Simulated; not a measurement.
# P2Cd4, r2SCAN: a self-consistent calculation at fixed positions

Program: an electronic-structure code (development build), plane waves with its own PAW datasets. The cell is a known structure type with other elements put in, at an estimated volume. It was generated, and needn't be a real material.

## Input

Lengths are in Å, energies in eV and positions fractional. Keys for the starting density, mixing and convergence are left out.

```yaml
crystal:
  lattice:
    - [3.818035, 0.0, 0.0]
    - [0.861955, 5.966807, 0.0]
    - [1.748807, 0.768485, 5.99001]
  atoms:
    - { symbol: P, position: [0.607, 0.1395, 0.9628] }
    - { symbol: P, position: [0.393, 0.8605, 0.0372] }
    - { symbol: Cd, position: [0.44239, 0.22834, 0.66245] }
    - { symbol: Cd, position: [0.55761, 0.77166, 0.33755] }
    - { symbol: Cd, position: [0.18239, 0.3085, 0.19424] }
    - { symbol: Cd, position: [0.81761, 0.6915, 0.80576] }
kpoints:
  mp_grid: { grid: [5, 3, 3], shift: [0.5, 0.0, 0.5] }
magnetization:
  spin_polarized: false
scf:
  occupations: { method: fermi_dirac }
  lower_state_search: "off"
hamiltonian:
  pseudopotentials: { kind: paw }
  xc: r2scan
basis:
  ecutwfc: 500
```

## Result

- Free energy: -34584.5618 eV per cell, -5764.0936 eV per atom (its zero depends on the PAW datasets)
- Energy extrapolated to zero smearing: -34584.5304 eV per cell
- Valence electrons: 90
- k-points at the start of the run: 23
- Spin: not polarised

Electrons near each atom are the smooth valence density's integral over a sphere (radii in Å: P 1.39, Cd 1.40). The spheres may overlap, only waves up to 11 Å⁻¹ are summed, and the values aren't ionic charges.

| Atom | Electrons |
|---|---|
| P 1 | 5.75 |
| P 2 | 5.75 |
| Cd 3 | 18.93 |
| Cd 4 | 18.93 |
| Cd 5 | 18.94 |
| Cd 6 | 18.94 |

Long-wave Fourier components of the smooth valence density, as its integral over the cell times exp(-iG·r), in electrons:

| h k l | d, Å | Re | Im |
|---|---|---|---|
| 0 0 1 | 5.990 | 1.14 | 0.00 |
| 0 1 0 | 5.918 | -2.99 | 0.00 |
| 0 1 1 | 4.506 | -2.23 | 0.00 |
| 0 1 -1 | 3.965 | -2.50 | 0.00 |
| 1 0 0 | 3.648 | -19.8 | 0.00 |
| 1 0 1 | 3.555 | -2.20 | 0.00 |
| 1 1 1 | 3.317 | -26.7 | 0.00 |
| 1 1 0 | 3.260 | -41.9 | 0.00 |
| 0 0 2 | 2.995 | -29.3 | 0.00 |
| 1 -1 0 | 2.971 | 21.2 | 0.00 |
| 0 2 0 | 2.959 | -46.2 | 0.00 |
| 1 -1 1 | 2.835 | 39.0 | 0.00 |
| 0 1 2 | 2.821 | -29.8 | 0.00 |
| 1 0 -1 | 2.807 | 28.4 | 0.00 |

This state isn't known to be the ground state.
